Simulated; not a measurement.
# C2H6, PBE0: a self-consistent calculation at fixed positions

Program: an electronic-structure code (development build), plane waves with its own PAW datasets. The system is an isolated atom, molecule or cluster in a periodic box.

## Input

Lengths are in Å, energies in eV and positions fractional. Keys for the starting density, mixing and convergence are left out.

```yaml
crystal:
  lattice:
    - [9.707594, 0.0, 0.0]
    - [0.0, 9.792417, 0.0]
    - [0.0, 0.0, 9.241361]
  atoms:
    - { symbol: C, position: [0.463476787, 0.5776379, 0.45812017] }
    - { symbol: C, position: [0.548131442, 0.451999229, 0.501304214] }
    - { symbol: H, position: [0.436875012, 0.638231784, 0.548596655] }
    - { symbol: H, position: [0.364929267, 0.539362515, 0.409071288] }
    - { symbol: H, position: [0.520342401, 0.633341883, 0.38334018] }
    - { symbol: H, position: [0.635070733, 0.444585323, 0.435711084] }
    - { symbol: H, position: [0.578269996, 0.464898294, 0.61665982] }
    - { symbol: H, position: [0.489695681, 0.361768216, 0.494822269] }
kpoints:
  mp_grid: { grid: [1, 1, 1], shift: [0, 0, 0] }
magnetization:
  spin_polarized: false
scf:
  occupations: { method: fixed }
hamiltonian:
  pseudopotentials: { kind: paw }
  xc: pbe0
basis:
  ecutwfc: 420
```

## Result

- Free energy: -599.0172 eV per cell, -74.8771 eV per atom (its zero depends on the PAW datasets)
- Valence electrons: 14
- k-points at the start of the run: 1
- Spin: not polarised

Electrons near each atom are the smooth valence density's integral over a sphere (radii in Å: C 1.06, H 0.66). The spheres may overlap, only waves up to 11 Å⁻¹ are summed, and the values aren't ionic charges.

| Atom | Electrons |
|---|---|
| C 1 | 4.69 |
| C 2 | 4.71 |
| H 3 | 0.93 |
| H 4 | 0.85 |
| H 5 | 0.95 |
| H 6 | 0.95 |
| H 7 | 0.86 |
| H 8 | 0.93 |

Long-wave Fourier components of the smooth valence density, as its integral over the cell times exp(-iG·r), in electrons:

| h k l | d, Å | Re | Im |
|---|---|---|---|
| 0 1 0 | 9.792 | -11.7 | 1.06 |
| 1 0 0 | 9.708 | -12.3 | 0.41 |
| 0 0 1 | 9.241 | -12.4 | -1.58 |
| 1 1 0 | 6.894 | 11.5 | -1.52 |
| 1 -1 0 | 6.894 | 8.75 | 0.50 |
| 0 1 1 | 6.721 | 11.2 | 0.47 |
| 0 1 -1 | 6.721 | 9.52 | -2.06 |
| 1 0 1 | 6.693 | 10.4 | 0.95 |
| 1 0 -1 | 6.693 | 11.4 | -1.67 |
| 1 1 1 | 5.526 | -10.6 | 0.11 |
| 1 1 -1 | 5.526 | -9.97 | 2.33 |
| 1 -1 1 | 5.526 | -6.57 | -1.22 |
| 1 -1 -1 | 5.526 | -9.03 | 0.63 |
| 0 2 0 | 4.896 | 6.34 | -1.19 |

This state isn't known to be the ground state.
